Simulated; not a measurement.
# Sn2S2Ni3, PBE +U: a self-consistent calculation at fixed positions

Program: an electronic-structure code (development build), plane waves with its own PAW datasets. The cell is strained, with displaced atoms. It was generated, and needn't be a real material.

## Input

Lengths are in Å, energies in eV and positions fractional. Keys for the starting density, mixing and convergence are left out.

```yaml
crystal:
  lattice:
    - [2.747257, 1.642809, 4.543208]
    - [-2.728919, 1.691479, 4.514366]
    - [0.051318, -3.096965, 4.443685]
  atoms:
    - { symbol: Sn, position: [0.504354, 0.512093, 0.500672], spin: 0.0 }
    - { symbol: S, position: [0.181376, 0.249701, 0.220219], spin: 0.0 }
    - { symbol: S, position: [0.814878, 0.781156, 0.776559], spin: 0.0 }
    - { symbol: Ni, position: [0.537831, 0.537164, 0.984349], spin: 2.0 }
    - { symbol: Ni, position: [0.990366, 0.507317, 0.514039], spin: -2.0 }
    - { symbol: Ni, position: [0.491944, 0.952059, 0.500439], spin: 2.0 }
    - { symbol: Sn, position: [0.021908, 0.999771, 0.97349], spin: 0.0 }
kpoints:
  mp_grid: { grid: [4, 4, 4], shift: [0.0, 0.0, 0.0] }
magnetization:
  spin_polarized: true
scf:
  occupations: { method: methfessel_paxton, width: 0.0185 }
hamiltonian:
  pseudopotentials: { kind: paw }
  xc: pbe
  hubbard:
    projectors: atomic
    sites: [{ species: Ni, l: d, u_eff: 4.07 }]
    double_counting: amf
basis:
  ecutwfc: 420
```

## Result

- Free energy: -31373.5689 eV per cell, -4481.9384 eV per atom (its zero depends on the PAW datasets)
- Energy extrapolated to zero smearing: -31373.5688 eV per cell
- Valence electrons: 94
- k-points at the start of the run: 36
- Spin: collinear
- Total spin moment of the cell: about -0.3 μB

Electrons near each atom are the smooth valence density's integral over a sphere (radii in Å: Sn 1.40, S 1.32, Ni 1.38). The spheres may overlap, only waves up to 11 Å⁻¹ are summed, and the values aren't ionic charges. The spin moments are the program's own, from other spheres that don't overlap.

| Atom | Electrons | Spin moment, μB |
|---|---|---|
| Sn 1 | 12.23 | -0.01 |
| S 2 | 5.41 | -0.01 |
| S 3 | 5.62 | 0.00 |
| Ni 4 | 17.91 | -0.36 |
| Ni 5 | 18.11 | -0.22 |
| Ni 6 | 17.82 | 0.35 |
| Sn 7 | 12.21 | 0.00 |

Long-wave Fourier components of the smooth valence density, as its integral over the cell times exp(-iG·r), in electrons:

| h k l | d, Å | Re | Im |
|---|---|---|---|
| 0 1 0 | 4.521 | -15.1 | 9.80 |
| 1 1 1 | 4.498 | 39.8 | 0.36 |
| 1 0 0 | 4.485 | -12.0 | 2.73 |
| 0 0 1 | 4.441 | -14.4 | 4.76 |
| 1 1 0 | 3.957 | -2.68 | -14.2 |
| 1 0 1 | 3.887 | -1.40 | 3.08 |
| 0 1 1 | 3.814 | -1.98 | -2.98 |
| 2 1 1 | 2.778 | 7.36 | 0.26 |
| 1 2 1 | 2.768 | 4.68 | 15.3 |
| 0 1 -1 | 2.768 | 7.62 | -1.37 |
| 1 -1 0 | 2.738 | 6.40 | 1.60 |
| 1 0 -1 | 2.725 | 6.58 | 0.69 |
| 1 1 2 | 2.708 | 4.84 | -5.35 |
| 1 2 0 | 2.385 | -8.30 | 0.77 |

This state isn't known to be the ground state.
